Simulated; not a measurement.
# CoO3LiCa, a composed functional: a self-consistent calculation at fixed positions

Program: an electronic-structure code (development build), plane waves with its own PAW datasets. The cell is a crystal's, with a point defect. It was generated, and needn't be a real material.

## Input

Lengths are in Å, energies in eV and positions fractional. Keys for the starting density, mixing and convergence are left out.

```yaml
crystal:
  lattice:
    - [2.28726, 2.153003, -0.001782]
    - [2.288791, -2.154627, 0.002953]
    - [1.450869, 0.010637, -10.193223]
  atoms:
    - { symbol: Co, position: [0.708783, 0.709448, 0.494174], spin: 3.0 }
    - { symbol: O, position: [0.1752, 0.185619, 0.505756] }
    - { symbol: O, position: [0.83753, 0.844419, 0.325149] }
    - { symbol: Li, position: [0.318566, 0.309647, 0.268432] }
    - { symbol: Ca, position: [0.179529, 0.18295, 0.723527] }
    - { symbol: O, position: [0.719153, 0.712692, 0.661234] }
kpoints:
  mp_grid: { grid: [6, 6, 2], shift: [0, 0, 0] }
magnetization:
  spin_polarized: true
scf:
  occupations: { method: fermi_dirac, width: 0.0772 }
hamiltonian:
  pseudopotentials: { kind: paw }
  xc:
    exchange: pbe
    correlation: pbe
    exx: [{ coeff: 0.394, omega: 0.459 }, { coeff: 0.051 }]
basis:
  ecutwfc: 420
```

## Result

- Free energy: -8848.9878 eV per cell, -1474.8313 eV per atom (its zero depends on the PAW datasets)
- Energy extrapolated to zero smearing: -8848.9788 eV per cell
- Valence electrons: 48
- k-points at the start of the run: 40
- Spin: collinear
- Total spin moment of the cell: about 3.9 μB

Electrons near each atom are the smooth valence density's integral over a sphere (radii in Å: Co 1.39, O 0.95, Li 1.40, Ca 1.40). The spheres may overlap, only waves up to 11 Å⁻¹ are summed, and the values aren't ionic charges. The spin moments are the program's own, from other spheres that don't overlap.

| Atom | Electrons | Spin moment, μB |
|---|---|---|
| Co 1 | 17.29 | 2.88 |
| O 2 | 5.70 | 0.25 |
| O 3 | 5.68 | 0.33 |
| Li 4 | 2.65 | 0.00 |
| Ca 5 | 8.78 | 0.00 |
| O 6 | 5.88 | 0.07 |

Long-wave Fourier components of the smooth valence density, as its integral over the cell times exp(-iG·r), in electrons:

| h k l | d, Å | Re | Im |
|---|---|---|---|
| 0 0 1 | 10.194 | -30.2 | 5.66 |
| 0 0 2 | 5.097 | 4.82 | -1.86 |
| 0 0 3 | 3.398 | -4.16 | -3.29 |
| 0 1 0 | 3.123 | 1.95 | 9.22 |
| 1 0 0 | 3.120 | 2.21 | 9.58 |
| 0 1 1 | 3.070 | 4.02 | -10.8 |
| 1 0 1 | 3.069 | 3.81 | -10.5 |
| 0 1 -1 | 2.910 | -3.05 | -10.4 |
| 1 0 -1 | 2.905 | -3.33 | -11.1 |
| 1 0 2 | 2.786 | -4.87 | 10.8 |
| 0 1 2 | 2.784 | -5.06 | 11.2 |
| 0 1 -2 | 2.557 | -2.16 | 7.70 |
| 1 0 -2 | 2.552 | -1.92 | 7.98 |
| 0 0 4 | 2.548 | 16.9 | 2.66 |

This state isn't known to be the ground state.
